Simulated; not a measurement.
# Zr6Al2Ta, PBE: a self-consistent calculation at fixed positions

Program: an electronic-structure code (development build), plane waves with its own PAW datasets. The cell is a known structure type with other elements put in, then strained and with its atoms displaced. It was generated, and needn't be a real material.

## Input

Lengths are in Å, energies in eV and positions fractional. Keys for the starting density, mixing and convergence are left out.

```yaml
crystal:
  lattice:
    - [8.168375, 0.008486, 0.11554]
    - [-4.076838, 7.175442, -0.028479]
    - [0.049017, 0.014349, 3.504218]
  atoms:
    - { symbol: Zr, position: [0.256512, 0.019147, 0.51548] }
    - { symbol: Zr, position: [0.745562, 0.741753, 0.51874] }
    - { symbol: Zr, position: [0.011178, 0.257702, 0.511243] }
    - { symbol: Al, position: [0.336864, 0.668567, 0.526209] }
    - { symbol: Al, position: [0.672559, 0.332035, 0.51553] }
    - { symbol: Ta, position: [0.997451, 0.00094, 0.001828] }
    - { symbol: Zr, position: [0.601234, 0.00734, 0.990674] }
    - { symbol: Zr, position: [0.397573, 0.397147, 0.986154] }
    - { symbol: Zr, position: [0.00395, 0.60436, 0.997251] }
kpoints:
  mp_grid: { grid: [3, 3, 5], shift: [0.5, 0.0, 0.5] }
magnetization:
  spin_polarized: false
scf:
  occupations: { method: fermi_dirac }
  lower_state_search: "off"
hamiltonian:
  pseudopotentials: { kind: paw }
  xc: pbe
basis:
  ecutwfc: 420
```

## Result

- Free energy: -36110.9440 eV per cell, -4012.3271 eV per atom (its zero depends on the PAW datasets)
- Energy extrapolated to zero smearing: -36110.7632 eV per cell
- Valence electrons: 91
- k-points at the start of the run: 23
- Spin: not polarised

Electrons near each atom are the smooth valence density's integral over a sphere (radii in Å: Zr 1.40, Al 1.40, Ta 1.40). The spheres may overlap, only waves up to 11 Å⁻¹ are summed, and the values aren't ionic charges.

| Atom | Electrons |
|---|---|
| Zr 1 | 10.13 |
| Zr 2 | 10.07 |
| Zr 3 | 10.11 |
| Al 4 | 2.03 |
| Al 5 | 2.05 |
| Ta 6 | 11.59 |
| Zr 7 | 9.85 |
| Zr 8 | 9.89 |
| Zr 9 | 9.84 |

Long-wave Fourier components of the smooth valence density, as its integral over the cell times exp(-iG·r), in electrons:

| h k l | d, Å | Re | Im |
|---|---|---|---|
| 0 1 0 | 7.179 | 12.3 | -1.74 |
| 1 0 0 | 7.104 | 12.5 | -0.81 |
| 1 -1 0 | 7.093 | 13.9 | -0.28 |
| 1 1 0 | 4.133 | -8.89 | 1.24 |
| 1 -2 0 | 4.126 | -6.42 | 0.76 |
| 2 -1 0 | 4.083 | -6.00 | -0.99 |
| 0 2 0 | 3.590 | 10.5 | -2.55 |
| 2 0 0 | 3.552 | 10.9 | -0.82 |
| 2 -2 0 | 3.546 | 11.9 | -0.61 |
| 0 0 1 | 3.503 | 5.85 | 3.30 |
| 1 0 1 | 3.178 | -1.82 | -0.04 |
| 1 -1 1 | 3.167 | -3.13 | 0.81 |
| 0 1 1 | 3.158 | -1.57 | 0.74 |
| 0 1 -1 | 3.138 | -1.61 | 0.30 |

This state isn't known to be the ground state.
